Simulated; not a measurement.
# Zr3Cd2, PBE: a self-consistent calculation at fixed positions

Program: an electronic-structure code (development build), plane waves with its own PAW datasets. The cell is strained, with displaced atoms. It was generated, and needn't be a real material.

## Input

Lengths are in Å, energies in eV and positions fractional. Keys for the starting density, mixing and convergence are left out.

```yaml
crystal:
  lattice:
    - [7.86595, -0.003652, -0.095898]
    - [-0.00303, 6.393686, -0.099399]
    - [-0.064664, -0.0808, 5.391737]
  atoms:
    - { symbol: Zr, position: [0.493612, 0.008977, 0.996334] }
    - { symbol: Cd, position: [0.51739, 0.505994, 0.49826] }
    - { symbol: Zr, position: [0.006327, 0.007516, 0.513328] }
    - { symbol: Cd, position: [0.491848, 0.986708, 0.494222] }
    - { symbol: Zr, position: [0.995196, 0.962319, 0.008383] }
kpoints:
  mp_grid: { grid: [3, 3, 4], shift: [0.0, 0.0, 0.0] }
magnetization:
  spin_polarized: false
scf:
  occupations: { method: fermi_dirac }
  lower_state_search: "off"
hamiltonian:
  pseudopotentials: { kind: paw }
  xc: pbe
basis:
  ecutwfc: 420
```

## Result

- Free energy: -29050.2645 eV per cell, -5810.0529 eV per atom (its zero depends on the PAW datasets)
- Energy extrapolated to zero smearing: -29050.0763 eV per cell
- Valence electrons: 76
- k-points at the start of the run: 19
- Spin: not polarised

Electrons near each atom are the smooth valence density's integral over a sphere (radii in Å: Zr 1.40, Cd 1.40). The spheres may overlap, only waves up to 11 Å⁻¹ are summed, and the values aren't ionic charges.

| Atom | Electrons |
|---|---|
| Zr 1 | 9.79 |
| Cd 2 | 18.53 |
| Zr 3 | 10.00 |
| Cd 4 | 18.83 |
| Zr 5 | 10.00 |

Long-wave Fourier components of the smooth valence density, as its integral over the cell times exp(-iG·r), in electrons:

| h k l | d, Å | Re | Im |
|---|---|---|---|
| 1 0 0 | 7.864 | -26.7 | 0.55 |
| 0 1 0 | 6.391 | 29.6 | 3.50 |
| 0 0 1 | 5.389 | -25.6 | -0.33 |
| 1 -1 0 | 4.964 | 8.83 | -3.26 |
| 1 1 0 | 4.956 | 8.63 | -3.09 |
| 1 0 -1 | 4.496 | 24.7 | -1.56 |
| 1 0 1 | 4.396 | 24.6 | 0.13 |
| 0 1 -1 | 4.183 | 7.53 | -0.31 |
| 0 1 1 | 4.059 | 7.72 | -0.24 |
| 2 0 0 | 3.932 | 53.2 | -1.35 |
| 1 1 -1 | 3.721 | -7.35 | 6.32 |
| 1 -1 1 | 3.666 | -7.17 | -1.04 |
| 1 -1 -1 | 3.635 | -7.01 | -1.94 |
| 1 1 1 | 3.579 | -7.02 | 7.07 |

This state isn't known to be the ground state.
